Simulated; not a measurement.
# Ni2Cr4O8, r2SCAN: a self-consistent calculation at fixed positions

Program: an electronic-structure code (development build), plane waves with its own PAW datasets. The cell matches entry 9012445 of the Crystallography Open Database, at 1.030 times its volume per atom.

## Input

Lengths are in Å, energies in eV and positions fractional. Keys for the starting density, mixing and convergence are left out.

```yaml
crystal:
  lattice:
    - [0.0, 4.19077786, 4.19077786]
    - [4.19077786, 0.0, 4.19077786]
    - [4.19077786, 4.19077786, 0.0]
  atoms:
    - { symbol: Ni, position: [0.0, 0.0, 0.0] }
    - { symbol: Ni, position: [0.25, 0.25, 0.25] }
    - { symbol: Cr, position: [0.625, 0.625, 0.625] }
    - { symbol: Cr, position: [0.125, 0.625, 0.625] }
    - { symbol: Cr, position: [0.625, 0.625, 0.125] }
    - { symbol: Cr, position: [0.625, 0.125, 0.625] }
    - { symbol: O, position: [0.385, 0.385, 0.385] }
    - { symbol: O, position: [0.405, 0.865, 0.865] }
    - { symbol: O, position: [0.385, 0.385, 0.845] }
    - { symbol: O, position: [0.865, 0.405, 0.865] }
    - { symbol: O, position: [0.845, 0.385, 0.385] }
    - { symbol: O, position: [0.865, 0.865, 0.865] }
    - { symbol: O, position: [0.385, 0.845, 0.385] }
    - { symbol: O, position: [0.865, 0.865, 0.405] }
kpoints:
  mp_grid: { grid: [4, 4, 4], shift: [0.0, 0.0, 0.0] }
magnetization:
  spin_polarized: false
scf:
  occupations: { method: fermi_dirac }
  lower_state_search: "off"
hamiltonian:
  pseudopotentials: { kind: paw }
  xc: r2scan
basis:
  ecutwfc: 500
```

## Result

- Free energy: -29768.5091 eV per cell, -2126.3221 eV per atom (its zero depends on the PAW datasets)
- Energy extrapolated to zero smearing: -29768.2104 eV per cell
- Valence electrons: 140
- k-points at the start of the run: 8
- Spin: not polarised

Electrons near each atom are the smooth valence density's integral over a sphere (radii in Å: Ni 1.38, Cr 1.40, O 0.95). The spheres may overlap, only waves up to 11 Å⁻¹ are summed, and the values aren't ionic charges.

| Atom | Electrons |
|---|---|
| Ni 1 | 17.77 |
| Ni 2 | 17.77 |
| Cr 3 | 13.90 |
| Cr 4 | 13.90 |
| Cr 5 | 13.90 |
| Cr 6 | 13.90 |
| O 7 | 5.72 |
| O 8 | 5.72 |
| O 9 | 5.72 |
| O 10 | 5.72 |
| O 11 | 5.72 |
| O 12 | 5.72 |
| O 13 | 5.72 |
| O 14 | 5.72 |

Long-wave Fourier components of the smooth valence density, as its integral over the cell times exp(-iG·r), in electrons:

| h k l | d, Å | Re | Im |
|---|---|---|---|
| 0 0 1 | 4.839 | -3.40 | 3.40 |
| 0 1 0 | 4.839 | -3.40 | 3.40 |
| 1 0 0 | 4.839 | -3.40 | 3.40 |
| 1 1 1 | 4.839 | -3.40 | -3.40 |
| 0 1 -1 | 2.963 | 27.5 | 0.00 |
| 1 0 -1 | 2.963 | 27.5 | 0.00 |
| 1 1 2 | 2.963 | 27.5 | 0.00 |
| 1 -1 0 | 2.963 | 27.5 | 0.00 |
| 1 2 1 | 2.963 | 27.5 | 0.00 |
| 2 1 1 | 2.963 | 27.5 | 0.00 |
| 0 1 2 | 2.527 | 23.3 | 23.3 |
| 0 2 1 | 2.527 | 23.3 | 23.3 |
| 1 0 2 | 2.527 | 23.3 | 23.3 |
| 1 1 -1 | 2.527 | 23.3 | -23.3 |

This state isn't known to be the ground state.
